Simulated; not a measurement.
# Ag2Ga2Se4, PBE: a self-consistent calculation at fixed positions

Program: an electronic-structure code (development build), plane waves with its own PAW datasets. The cell is disordered. It was generated, and needn't be a real material.

## Input

Lengths are in Å, energies in eV and positions fractional. Keys for the starting density, mixing and convergence are left out.

```yaml
crystal:
  lattice:
    - [6.664263, -0.795056, -0.945348]
    - [-0.481566, 5.021011, 0.279411]
    - [-1.37235, -0.342925, 6.8384]
  atoms:
    - { symbol: Ag, position: [0.343513, 0.461887, 0.602188] }
    - { symbol: Ag, position: [0.975221, 0.86724, 0.43247] }
    - { symbol: Ga, position: [0.887738, 0.637152, 0.822497] }
    - { symbol: Ga, position: [0.330094, 0.823593, 0.24646] }
    - { symbol: Se, position: [0.59494, 0.582324, 0.063022] }
    - { symbol: Se, position: [0.683125, 0.291815, 0.441349] }
    - { symbol: Se, position: [0.335901, 0.961083, 0.849158] }
    - { symbol: Se, position: [0.021294, 0.170687, 0.05038] }
kpoints:
  mp_grid: { grid: [3, 4, 3], shift: [0.0, 0.5, 0.5] }
magnetization:
  spin_polarized: false
scf:
  occupations: { method: fermi_dirac }
  lower_state_search: "off"
hamiltonian:
  pseudopotentials: { kind: paw }
  xc: pbe
basis:
  ecutwfc: 420
```

## Result

- Free energy: -44621.8022 eV per cell, -5577.7253 eV per atom (its zero depends on the PAW datasets)
- Energy extrapolated to zero smearing: -44621.7223 eV per cell
- Valence electrons: 128
- k-points at the start of the run: 18
- Spin: not polarised

Electrons near each atom are the smooth valence density's integral over a sphere (radii in Å: Ag 1.40, Ga 1.40, Se 1.40). The spheres may overlap, only waves up to 11 Å⁻¹ are summed, and the values aren't ionic charges.

| Atom | Electrons |
|---|---|
| Ag 1 | 17.78 |
| Ag 2 | 17.80 |
| Ga 3 | 11.52 |
| Ga 4 | 11.54 |
| Se 5 | 14.64 |
| Se 6 | 14.69 |
| Se 7 | 14.69 |
| Se 8 | 14.71 |

Long-wave Fourier components of the smooth valence density, as the integral over the cell of the density times exp(-iG·r), in electrons:

| h k l | d, Å | Re | Im |
|---|---|---|---|
| 0 0 1 | 6.598 | -1.87 | -1.57 |
| 1 0 0 | 6.252 | -0.25 | -7.23 |
| 1 0 -1 | 5.529 | -9.87 | 0.94 |
| 0 1 0 | 4.924 | -2.67 | 11.1 |
| 1 -1 0 | 4.369 | 14.1 | -17.3 |
| 0 1 -1 | 4.045 | 4.62 | 14.6 |
| 1 -1 -1 | 3.996 | -3.85 | 5.92 |
| 1 0 1 | 3.941 | 8.38 | -3.87 |
| 0 1 1 | 3.854 | 6.30 | -5.00 |
| 1 1 0 | 3.508 | 26.1 | -12.9 |
| 1 1 -1 | 3.424 | -8.80 | -24.1 |
| 1 0 -2 | 3.414 | 19.6 | 2.71 |
| 1 -1 1 | 3.369 | 9.56 | 7.43 |
| 0 0 2 | 3.299 | 19.7 | 7.89 |

This state isn't known to be the ground state.
